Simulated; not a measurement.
# Si2Ru2Sm2, BLYP: a self-consistent calculation at fixed positions

Program: an electronic-structure code (development build), plane waves with its own PAW datasets. The cell is strained, with displaced atoms. It was generated, and needn't be a real material.

## Input

Lengths are in Å, energies in eV and positions fractional. Keys for the starting density, mixing and convergence are left out.

```yaml
crystal:
  lattice:
    - [4.179178, 0.003868, -0.017789]
    - [0.003868, 4.180482, 0.019716]
    - [-0.028433, 0.031514, 6.75859]
  atoms:
    - { symbol: Si, position: [0.237838, 0.236261, 0.177026] }
    - { symbol: Si, position: [0.759899, 0.70786, 0.804381] }
    - { symbol: Ru, position: [0.71901, 0.308262, 0.98901] }
    - { symbol: Ru, position: [0.224305, 0.722211, 0.978392] }
    - { symbol: Sm, position: [0.201123, 0.270243, 0.669976] }
    - { symbol: Sm, position: [0.691506, 0.770711, 0.29423] }
kpoints:
  mp_grid: { grid: [4, 4, 3], shift: [0.0, 0.0, 0.0] }
magnetization:
  spin_polarized: false
scf:
  occupations: { method: fermi_dirac, width: 0.0635 }
  lower_state_search: "off"
hamiltonian:
  pseudopotentials: { kind: paw }
  xc: blyp
basis:
  ecutwfc: 420
```

## Result

- Free energy: -29587.5815 eV per cell, -4931.2636 eV per atom (its zero depends on the PAW datasets)
- Energy extrapolated to zero smearing: -29587.4355 eV per cell
- Valence electrons: 72
- k-points at the start of the run: 26
- Spin: not polarised

Electrons near each atom are the smooth valence density's integral over a sphere (radii in Å: Si 1.40, Ru 1.40, Sm 1.40). The spheres may overlap, only waves up to 11 Å⁻¹ are summed, and the values aren't ionic charges.

| Atom | Electrons |
|---|---|
| Si 1 | 3.76 |
| Si 2 | 4.27 |
| Ru 3 | 15.68 |
| Ru 4 | 15.57 |
| Sm 5 | 13.83 |
| Sm 6 | 13.84 |

Long-wave Fourier components of the smooth valence density, as its integral over the cell times exp(-iG·r), in electrons:

| h k l | d, Å | Re | Im |
|---|---|---|---|
| 0 0 1 | 6.758 | 20.7 | 1.91 |
| 0 1 0 | 4.180 | -6.92 | 0.54 |
| 1 0 0 | 4.179 | -0.73 | -0.28 |
| 0 1 1 | 3.570 | 8.81 | -1.14 |
| 1 0 -1 | 3.568 | -15.9 | -4.41 |
| 1 0 1 | 3.541 | 14.3 | 8.17 |
| 0 1 -1 | 3.540 | -20.3 | 5.89 |
| 0 0 2 | 3.379 | 5.19 | 1.04 |
| 1 1 0 | 2.958 | -0.40 | -2.45 |
| 1 -1 0 | 2.953 | -0.29 | 2.21 |
| 1 -1 -1 | 2.718 | -22.2 | -5.17 |
| 1 1 1 | 2.711 | 21.3 | 4.68 |
| 1 1 -1 | 2.709 | 22.8 | 0.15 |
| 1 -1 1 | 2.693 | -19.5 | -9.31 |

This state isn't known to be the ground state.
